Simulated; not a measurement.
# OsHf, PBE: a self-consistent calculation at fixed positions

Program: an electronic-structure code (development build), plane waves with its own PAW datasets. The cell matches entry 1523505 of the Crystallography Open Database, at 1.049 times its volume per atom.

## Input

Lengths are in Å, energies in eV and positions fractional. Keys for the starting density, mixing and convergence are left out.

```yaml
crystal:
  lattice:
    - [3.291397, 0.0, 0.0]
    - [0.0, 3.291397, 0.0]
    - [0.0, 0.0, 3.291397]
  atoms:
    - { symbol: Os, position: [0.5, 0.5, 0.5] }
    - { symbol: Hf, position: [0.0, 0.0, 0.0] }
kpoints:
  mp_grid: { grid: [6, 6, 6], shift: [0.0, 0.0, 0.0] }
magnetization:
  spin_polarized: false
scf:
  occupations: { method: fermi_dirac }
  lower_state_search: "off"
hamiltonian:
  pseudopotentials: { kind: paw }
  xc: pbe
basis:
  ecutwfc: 420
```

## Result

- Free energy: -27107.1679 eV per cell, -13553.5840 eV per atom (its zero depends on the PAW datasets)
- Energy extrapolated to zero smearing: -27107.1598 eV per cell
- Valence electrons: 42
- k-points at the start of the run: 20
- Spin: not polarised

Electrons near each atom are the smooth valence density's integral over a sphere (radii in Å: Os 1.40, Hf 1.40). The spheres may overlap, only waves up to 11 Å⁻¹ are summed, and the values aren't ionic charges.

| Atom | Electrons |
|---|---|
| Os 1 | 14.83 |
| Hf 2 | 24.13 |

Long-wave Fourier components of the smooth valence density, as its integral over the cell times exp(-iG·r), in electrons:

| h k l | d, Å | Re | Im |
|---|---|---|---|
| 0 0 1 | 3.291 | 8.49 | 0.00 |
| 0 1 0 | 3.291 | 8.49 | 0.00 |
| 1 0 0 | 3.291 | 8.49 | 0.00 |
| 0 1 1 | 2.327 | 20.7 | 0.00 |
| 0 1 -1 | 2.327 | 20.7 | 0.00 |
| 1 0 1 | 2.327 | 20.7 | 0.00 |
| 1 0 -1 | 2.327 | 20.7 | 0.00 |
| 1 1 0 | 2.327 | 20.7 | 0.00 |
| 1 -1 0 | 2.327 | 20.7 | 0.00 |
| 1 1 1 | 1.900 | 6.85 | 0.00 |
| 1 1 -1 | 1.900 | 6.85 | 0.00 |
| 1 -1 1 | 1.900 | 6.85 | 0.00 |
| 1 -1 -1 | 1.900 | 6.85 | 0.00 |
| 0 0 2 | 1.646 | 12.5 | 0.00 |

This state isn't known to be the ground state.
